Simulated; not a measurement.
# Ba2P2, HSE06: a self-consistent calculation at fixed positions

Program: an electronic-structure code (development build), plane waves with its own PAW datasets. The cell is a known structure type with other elements put in, at an estimated volume. It was generated, and needn't be a real material.

## Input

Lengths are in Å, energies in eV and positions fractional. Keys for the starting density, mixing and convergence are left out.

```yaml
crystal:
  lattice:
    - [4.188642, 0.0, 0.0]
    - [-2.094321, 3.627472, 0.0]
    - [0.0, 0.0, 6.802014]
  atoms:
    - { symbol: Ba, position: [0.33333, 0.66667, 0.0] }
    - { symbol: Ba, position: [0.66666, 0.33333, 0.5] }
    - { symbol: P, position: [0.33333, 0.66667, 0.3775] }
    - { symbol: P, position: [0.66666, 0.33333, 0.8775] }
kpoints:
  mp_grid: { grid: [3, 3, 2], shift: [0, 0, 0] }
magnetization:
  spin_polarized: false
scf:
  occupations: { method: cold, width: 0.0271 }
hamiltonian:
  pseudopotentials: { kind: paw }
  xc: hse06
basis:
  ecutwfc: 420
```

## Result

The hybrid ran on the mesh above. Its free energy and density were then corrected to a 5×5×3 mesh, by adding the change that a PBE run showed between the two meshes.

- Free energy: -13416.2820 eV per cell, -3354.0705 eV per atom (its zero depends on the PAW datasets)
- Valence electrons: 30
- k-points at the start of the run: 6
- Spin: not polarised

Electrons near each atom are the smooth valence density's integral over a sphere (radii in Å: Ba 1.40, P 1.39). The spheres may overlap, only waves up to 11 Å⁻¹ are summed, and the values aren't ionic charges.

| Atom | Electrons |
|---|---|
| Ba 1 | 7.80 |
| Ba 2 | 7.80 |
| P 3 | 4.90 |
| P 4 | 4.90 |

Long-wave Fourier components of the smooth valence density, as its integral over the cell times exp(-iG·r), in electrons:

| h k l | d, Å | Re | Im |
|---|---|---|---|
| 0 1 0 | 3.627 | -7.32 | 0.00 |
| 1 0 0 | 3.627 | -7.32 | 0.00 |
| 1 -1 0 | 3.627 | -7.32 | 0.00 |
| 0 0 2 | 3.401 | 8.57 | 4.80 |
| 0 1 1 | 3.201 | 2.59 | 4.02 |
| 0 1 -1 | 3.201 | -2.59 | 4.02 |
| 1 0 1 | 3.201 | -2.59 | -4.02 |
| 1 0 -1 | 3.201 | 2.59 | -4.02 |
| 1 -1 1 | 3.201 | 2.59 | 4.02 |
| 1 -1 -1 | 3.201 | -2.59 | 4.02 |
| 0 1 2 | 2.481 | -2.29 | -1.00 |
| 0 1 -2 | 2.481 | -2.29 | 1.00 |
| 1 0 2 | 2.481 | -2.29 | -1.00 |
| 1 0 -2 | 2.481 | -2.29 | 1.00 |

This state isn't known to be the ground state.
